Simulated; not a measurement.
# Sn2Na2N2Y8Ni8Pb4, r2SCAN: a self-consistent calculation at fixed positions

Program: an electronic-structure code (development build), plane waves with its own PAW datasets. The cell is a stack of two films. It was generated, and needn't be a real material.

## Input

Lengths are in Å, energies in eV and positions fractional. Keys for the starting density, mixing and convergence are left out.

```yaml
crystal:
  lattice:
    - [3.527872, 0.000314, 0.003675]
    - [-0.000966, -10.832154, 0.008246]
    - [0.015523, -0.011339, 14.891824]
  atoms:
    - { symbol: Sn, position: [0.196886, 0.41828, 0.033942] }
    - { symbol: Sn, position: [0.13523, 0.898792, 0.009754] }
    - { symbol: Na, position: [0.685151, 0.680394, 0.091867] }
    - { symbol: Na, position: [0.228942, 0.155288, 0.148968] }
    - { symbol: "N", position: [0.156461, 0.486488, 0.162446] }
    - { symbol: "N", position: [0.716972, 0.025984, 0.096415] }
    - { symbol: "Y", position: [0.538037, 0.424175, 0.286322] }
    - { symbol: "Y", position: [0.488731, 0.918004, 0.663467] }
    - { symbol: "Y", position: [0.549222, 0.571461, 0.550989] }
    - { symbol: "Y", position: [0.57286, 0.096822, 0.910443] }
    - { symbol: "Y", position: [0.579171, 0.90729, 0.401552] }
    - { symbol: "Y", position: [0.565363, 0.388903, 0.77843] }
    - { symbol: "Y", position: [0.63033, 0.241733, 0.533962] }
    - { symbol: "Y", position: [0.597495, 0.749668, 0.918671] }
    - { symbol: Ni, position: [0.078662, 0.438296, 0.433697] }
    - { symbol: Ni, position: [0.037908, 0.931721, 0.825802] }
    - { symbol: Ni, position: [0.102811, 0.782201, 0.539168] }
    - { symbol: Ni, position: [0.021491, 0.302396, 0.914479] }
    - { symbol: Ni, position: [0.068219, 0.906157, 0.273574] }
    - { symbol: Ni, position: [0.072521, 0.404204, 0.643949] }
    - { symbol: Ni, position: [0.084372, 0.053652, 0.526896] }
    - { symbol: Ni, position: [0.015215, 0.529741, 0.904025] }
    - { symbol: Pb, position: [0.066304, 0.664206, 0.361294] }
    - { symbol: Pb, position: [0.053257, 0.156575, 0.741581] }
    - { symbol: Pb, position: [0.021462, 0.172758, 0.357225] }
    - { symbol: Pb, position: [0.096129, 0.692269, 0.714463] }
kpoints:
  mp_grid: { grid: [5, 2, 2], shift: [0.0, 0.0, 0.5] }
magnetization:
  spin_polarized: false
scf:
  occupations: { method: fermi_dirac }
  lower_state_search: "off"
hamiltonian:
  pseudopotentials: { kind: paw }
  xc: r2scan
basis:
  ecutwfc: 500
```

## Result

- Free energy: -141148.8617 eV per cell, -5428.8024 eV per atom (its zero depends on the PAW datasets)
- Energy extrapolated to zero smearing: -141148.6211 eV per cell
- Valence electrons: 344
- k-points at the start of the run: 10
- Spin: not polarised

Electrons near each atom are the smooth valence density's integral over a sphere (radii in Å: Sn 1.40, Na 1.40, N 1.02, Y 1.40, Ni 1.38, Pb 1.40). The spheres may overlap, only waves up to 11 Å⁻¹ are summed, and the values aren't ionic charges.

| Atom | Electrons |
|---|---|
| Sn 1 | 12.50 |
| Sn 2 | 12.43 |
| Na 3 | 8.26 |
| Na 4 | 8.32 |
| N 5 | 4.66 |
| N 6 | 4.45 |
| Y 7 | 8.80 |
| Y 8 | 8.91 |
| Y 9 | 8.88 |
| Y 10 | 8.93 |
| Y 11 | 8.97 |
| Y 12 | 8.97 |
| Y 13 | 8.92 |
| Y 14 | 9.03 |
| Ni 15 | 17.58 |
| Ni 16 | 17.61 |
| Ni 17 | 17.54 |
| Ni 18 | 17.82 |
| Ni 19 | 17.33 |
| Ni 20 | 17.61 |
| Ni 21 | 17.55 |
| Ni 22 | 17.60 |
| Pb 23 | 12.12 |
| Pb 24 | 12.21 |
| Pb 25 | 12.12 |
| Pb 26 | 12.13 |

Long-wave Fourier components of the smooth valence density, as its integral over the cell times exp(-iG·r), in electrons:

| h k l | d, Å | Re | Im |
|---|---|---|---|
| 0 0 1 | 14.892 | -18.1 | 34.1 |
| 0 1 0 | 10.832 | -0.47 | -1.63 |
| 0 1 1 | 8.766 | 2.99 | -9.60 |
| 0 1 -1 | 8.754 | -10.5 | -0.78 |
| 0 0 2 | 7.446 | 29.2 | 34.0 |
| 0 1 2 | 6.140 | -8.09 | 0.04 |
| 0 1 -2 | 6.132 | -16.7 | 1.63 |
| 0 2 0 | 5.416 | 25.8 | 39.0 |
| 0 2 1 | 5.092 | -1.69 | -0.74 |
| 0 2 -1 | 5.087 | 9.89 | 12.2 |
| 0 0 3 | 4.964 | 2.88 | 20.7 |
| 0 1 3 | 4.515 | -20.7 | 7.86 |
| 0 1 -3 | 4.510 | -15.9 | 3.60 |
| 0 2 2 | 4.383 | -9.15 | 3.26 |

This state isn't known to be the ground state.
